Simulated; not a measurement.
# Hf8O16, PBE +U: a self-consistent calculation at fixed positions

Program: an electronic-structure code (development build), plane waves with its own PAW datasets. The cell is a crystal's, with a point defect. It was generated, and needn't be a real material.

## Input

Lengths are in Å, energies in eV and positions fractional. Keys for the starting density, mixing and convergence are left out.

```yaml
crystal:
  lattice:
    - [0.0, 5.08812264, 5.08812264]
    - [5.08812264, 0.0, 5.08812264]
    - [5.08812264, 5.08812264, 0.0]
  atoms:
    - { symbol: Hf, position: [0.004999891, 0.004999891, 0.004999891] }
    - { symbol: Hf, position: [0.004999891, 0.004999891, 0.485000328] }
    - { symbol: Hf, position: [0.004999891, 0.485000328, 0.004999891] }
    - { symbol: Hf, position: [0.0, 0.5, 0.5] }
    - { symbol: Hf, position: [0.485000328, 0.004999891, 0.004999891] }
    - { symbol: Hf, position: [0.5, 0.0, 0.5] }
    - { symbol: Hf, position: [0.5, 0.5, 0.0] }
    - { symbol: Hf, position: [0.5, 0.5, 0.5] }
    - { symbol: O, position: [0.125, 0.125, 0.125] }
    - { symbol: O, position: [0.125, 0.125, 0.625] }
    - { symbol: O, position: [0.125, 0.625, 0.125] }
    - { symbol: O, position: [0.125, 0.625, 0.625] }
    - { symbol: O, position: [0.625, 0.125, 0.125] }
    - { symbol: O, position: [0.625, 0.125, 0.625] }
    - { symbol: O, position: [0.625, 0.625, 0.125] }
    - { symbol: O, position: [0.625, 0.625, 0.625] }
    - { symbol: O, position: [0.375, 0.375, 0.375] }
    - { symbol: O, position: [0.375, 0.375, 0.875] }
    - { symbol: O, position: [0.375, 0.875, 0.375] }
    - { symbol: O, position: [0.375, 0.875, 0.875] }
    - { symbol: O, position: [0.875, 0.375, 0.375] }
    - { symbol: O, position: [0.875, 0.375, 0.875] }
    - { symbol: O, position: [0.875, 0.875, 0.375] }
    - { symbol: O, position: [0.875, 0.875, 0.875], spin: 1.0 }
kpoints:
  mp_grid: { grid: [3, 3, 3], shift: [0.0, 0.0, 0.0] }
magnetization:
  spin_polarized: true
scf:
  occupations: { method: fermi_dirac }
hamiltonian:
  pseudopotentials: { kind: paw }
  xc: pbe
  hubbard:
    projectors: all-electron-ortho-atomic
    sites: [{ species: O, l: p, u_eff: 6.83 }]
basis:
  ecutwfc: 420
total_charge: 1
```

## Result

- Free energy: -134862.2862 eV per cell, -5619.2619 eV per atom (its zero depends on the PAW datasets)
- Energy extrapolated to zero smearing: -134862.2857 eV per cell
- Valence electrons: 303
- k-points at the start of the run: 14 (the crystal's symmetry wasn't imposed)
- Spin: collinear

Electrons near each atom are the smooth valence density's integral over a sphere (radii in Å: Hf 1.40, O 0.95). The spheres may overlap, only waves up to 11 Å⁻¹ are summed, and the values aren't ionic charges. The spin moments are the program's own, from other spheres that don't overlap.

| Atom | Electrons | Spin moment, μB |
|---|---|---|
| Hf 1 | 23.94 | 0.00 |
| Hf 2 | 23.94 | 0.00 |
| Hf 3 | 23.94 | 0.00 |
| Hf 4 | 23.90 | 0.00 |
| Hf 5 | 23.94 | 0.00 |
| Hf 6 | 23.90 | 0.00 |
| Hf 7 | 23.90 | 0.00 |
| Hf 8 | 23.90 | 0.00 |
| O 9 | 5.97 | 0.02 |
| O 10 | 5.88 | 0.00 |
| O 11 | 5.86 | 0.10 |
| O 12 | 5.88 | 0.00 |
| O 13 | 5.88 | 0.00 |
| O 14 | 5.86 | 0.10 |
| O 15 | 5.88 | 0.00 |
| O 16 | 5.90 | 0.00 |
| O 17 | 5.89 | 0.02 |
| O 18 | 5.91 | 0.00 |
| O 19 | 5.91 | 0.00 |
| O 20 | 5.91 | 0.00 |
| O 21 | 5.91 | 0.00 |
| O 22 | 5.91 | 0.00 |
| O 23 | 5.91 | 0.00 |
| O 24 | 5.61 | 0.75 |

Long-wave Fourier components of the smooth valence density, as its integral over the cell times exp(-iG·r), in electrons:

| h k l | d, Å | Re | Im |
|---|---|---|---|
| 0 0 1 | 5.875 | -0.12 | -4.34 |
| 0 1 0 | 5.875 | -0.12 | -4.34 |
| 1 0 0 | 5.875 | -0.12 | -4.34 |
| 1 1 1 | 5.875 | 0.12 | -4.34 |
| 0 1 1 | 5.088 | 0.00 | -5.67 |
| 1 0 1 | 5.088 | 0.00 | -5.51 |
| 1 1 0 | 5.088 | 0.00 | -5.67 |
| 0 1 -1 | 3.598 | 0.09 | 0.00 |
| 1 0 -1 | 3.598 | -0.09 | 0.00 |
| 1 1 2 | 3.598 | -0.09 | 0.00 |
| 1 2 1 | 3.598 | 0.09 | 0.00 |
| 1 -1 0 | 3.598 | 0.09 | 0.00 |
| 2 1 1 | 3.598 | -0.09 | 0.00 |
| 0 1 2 | 3.068 | -0.15 | -1.27 |

This state isn't known to be the ground state.
